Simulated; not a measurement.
# PrO3Co, a composed functional: a self-consistent calculation at fixed positions

Program: an electronic-structure code (development build), plane waves with its own PAW datasets. The cell matches entry 4124853 of the Crystallography Open Database, at 0.981 times its volume per atom.

## Input

Lengths are in Å, energies in eV and positions fractional. Keys for the starting density, mixing and convergence are left out.

```yaml
crystal:
  lattice:
    - [3.75565, 0.0, 0.0]
    - [0.0, 3.75565, 0.0]
    - [0.0, 0.0, 3.75565]
  atoms:
    - { symbol: Pr, position: [0.0, 0.0, 0.0] }
    - { symbol: O, position: [0.5, 0.5, 0.0] }
    - { symbol: O, position: [0.0, 0.5, 0.5] }
    - { symbol: O, position: [0.5, 0.0, 0.5] }
    - { symbol: Co, position: [0.5, 0.5, 0.5] }
kpoints:
  mp_grid: { grid: [3, 3, 3], shift: [0, 0, 0] }
magnetization:
  spin_polarized: false
scf:
  occupations: { method: methfessel_paxton, width: 0.0437 }
hamiltonian:
  pseudopotentials: { kind: paw }
  xc:
    exchange: pbe
    correlation: pbe
    exx: { coeff: 0.159, omega: 0.273 }
basis:
  ecutwfc: 420
```

## Result

The hybrid ran on the mesh above. Its free energy and density were then corrected to a 5×5×5 mesh, by adding the change that a PBE run showed between the two meshes.

- Free energy: -13765.2279 eV per cell, -2753.0456 eV per atom (its zero depends on the PAW datasets)
- Valence electrons: 48
- Spin: not polarised

Electrons near each atom are the smooth valence density's integral over a sphere (radii in Å: Pr 1.40, O 0.95, Co 1.39). The spheres may overlap, only waves up to 11 Å⁻¹ are summed, and the values aren't ionic charges.

| Atom | Electrons |
|---|---|
| Pr 1 | 10.26 |
| O 2 | 5.76 |
| O 3 | 5.76 |
| O 4 | 5.76 |
| Co 5 | 18.25 |

Long-wave Fourier components of the smooth valence density, as the integral over the cell of the density times exp(-iG·r), in electrons:

| h k l | d, Å | Re | Im |
|---|---|---|---|
| 0 0 1 | 3.756 | -11.4 | 0.00 |
| 0 1 0 | 3.756 | -11.4 | 0.00 |
| 1 0 0 | 3.756 | -11.4 | 0.00 |
| 0 1 1 | 2.656 | 12.1 | 0.00 |
| 0 1 -1 | 2.656 | 12.1 | 0.00 |
| 1 0 1 | 2.656 | 12.1 | 0.00 |
| 1 0 -1 | 2.656 | 12.1 | 0.00 |
| 1 1 0 | 2.656 | 12.1 | 0.00 |
| 1 -1 0 | 2.656 | 12.1 | 0.00 |
| 1 1 1 | 2.168 | 2.94 | 0.00 |
| 1 1 -1 | 2.168 | 2.94 | 0.00 |
| 1 -1 1 | 2.168 | 2.99 | 0.00 |
| 1 -1 -1 | 2.168 | 2.94 | 0.00 |
| 0 0 2 | 1.878 | 19.2 | 0.00 |

A later search on this cell and these settings reached a state 57 meV per atom lower, so the state above isn't the ground state. Spin polarisation was switched off, and a magnetic state may lie much lower.
